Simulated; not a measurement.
# Ho4Ni4Ga4, RPBE: a self-consistent calculation at fixed positions

Program: an electronic-structure code (development build), plane waves with its own PAW datasets. The cell matches entry 1523099 of the Crystallography Open Database, at 1.038 times its volume per atom.

## Input

Lengths are in Å, energies in eV and positions fractional. Keys for the starting density, mixing and convergence are left out.

```yaml
crystal:
  lattice:
    - [6.89716652, 0.0, 0.0]
    - [0.0, 4.32908338, 0.0]
    - [0.0, 0.0, 7.41058062]
  atoms:
    - { symbol: Ho, position: [0.023, 0.25, 0.195] }
    - { symbol: Ho, position: [0.477, 0.75, 0.695] }
    - { symbol: Ho, position: [0.523, 0.25, 0.305] }
    - { symbol: Ho, position: [0.977, 0.75, 0.805] }
    - { symbol: Ni, position: [0.798, 0.25, 0.589] }
    - { symbol: Ni, position: [0.702, 0.75, 0.089] }
    - { symbol: Ni, position: [0.298, 0.25, 0.911] }
    - { symbol: Ni, position: [0.202, 0.75, 0.411] }
    - { symbol: Ga, position: [0.19, 0.25, 0.573] }
    - { symbol: Ga, position: [0.31, 0.75, 0.073] }
    - { symbol: Ga, position: [0.69, 0.25, 0.927] }
    - { symbol: Ga, position: [0.81, 0.75, 0.427] }
kpoints:
  mp_grid: { grid: [3, 4, 3], shift: [0.5, 0.0, 0.5] }
magnetization:
  spin_polarized: false
scf:
  occupations: { method: fermi_dirac }
  lower_state_search: "off"
hamiltonian:
  pseudopotentials: { kind: paw }
  xc: rpbe
basis:
  ecutwfc: 420
```

## Result

- Free energy: -83853.7886 eV per cell, -6987.8157 eV per atom (its zero depends on the PAW datasets)
- Energy extrapolated to zero smearing: -83852.4155 eV per cell
- Valence electrons: 208
- k-points at the start of the run: 12
- Spin: not polarised

Electrons near each atom are the smooth valence density's integral over a sphere (radii in Å: Ho 1.40, Ni 1.38, Ga 1.40). The spheres may overlap, only waves up to 11 Å⁻¹ are summed, and the values aren't ionic charges.

| Atom | Electrons |
|---|---|
| Ho 1 | 19.00 |
| Ho 2 | 19.00 |
| Ho 3 | 19.00 |
| Ho 4 | 19.00 |
| Ni 5 | 17.66 |
| Ni 6 | 17.66 |
| Ni 7 | 17.66 |
| Ni 8 | 17.66 |
| Ga 9 | 12.20 |
| Ga 10 | 12.20 |
| Ga 11 | 12.20 |
| Ga 12 | 12.20 |

Long-wave Fourier components of the smooth valence density, as its integral over the cell times exp(-iG·r), in electrons:

| h k l | d, Å | Re | Im |
|---|---|---|---|
| 1 0 1 | 5.049 | -7.66 | 0.00 |
| 1 0 -1 | 5.049 | -7.66 | 0.00 |
| 0 1 1 | 3.738 | -8.60 | 0.00 |
| 0 1 -1 | 3.738 | 8.60 | 0.00 |
| 0 0 2 | 3.705 | 3.08 | 0.00 |
| 2 0 0 | 3.449 | -19.7 | 0.00 |
| 1 1 1 | 3.286 | -17.0 | 0.00 |
| 1 1 -1 | 3.286 | -17.0 | 0.00 |
| 1 -1 1 | 3.286 | 17.0 | 0.00 |
| 1 -1 -1 | 3.286 | 17.0 | 0.00 |
| 1 0 2 | 3.264 | 15.4 | 0.00 |
| 1 0 -2 | 3.264 | -15.4 | 0.00 |
| 2 0 1 | 3.127 | -20.4 | 0.00 |
| 2 0 -1 | 3.127 | 20.4 | 0.00 |

This state isn't known to be the ground state.
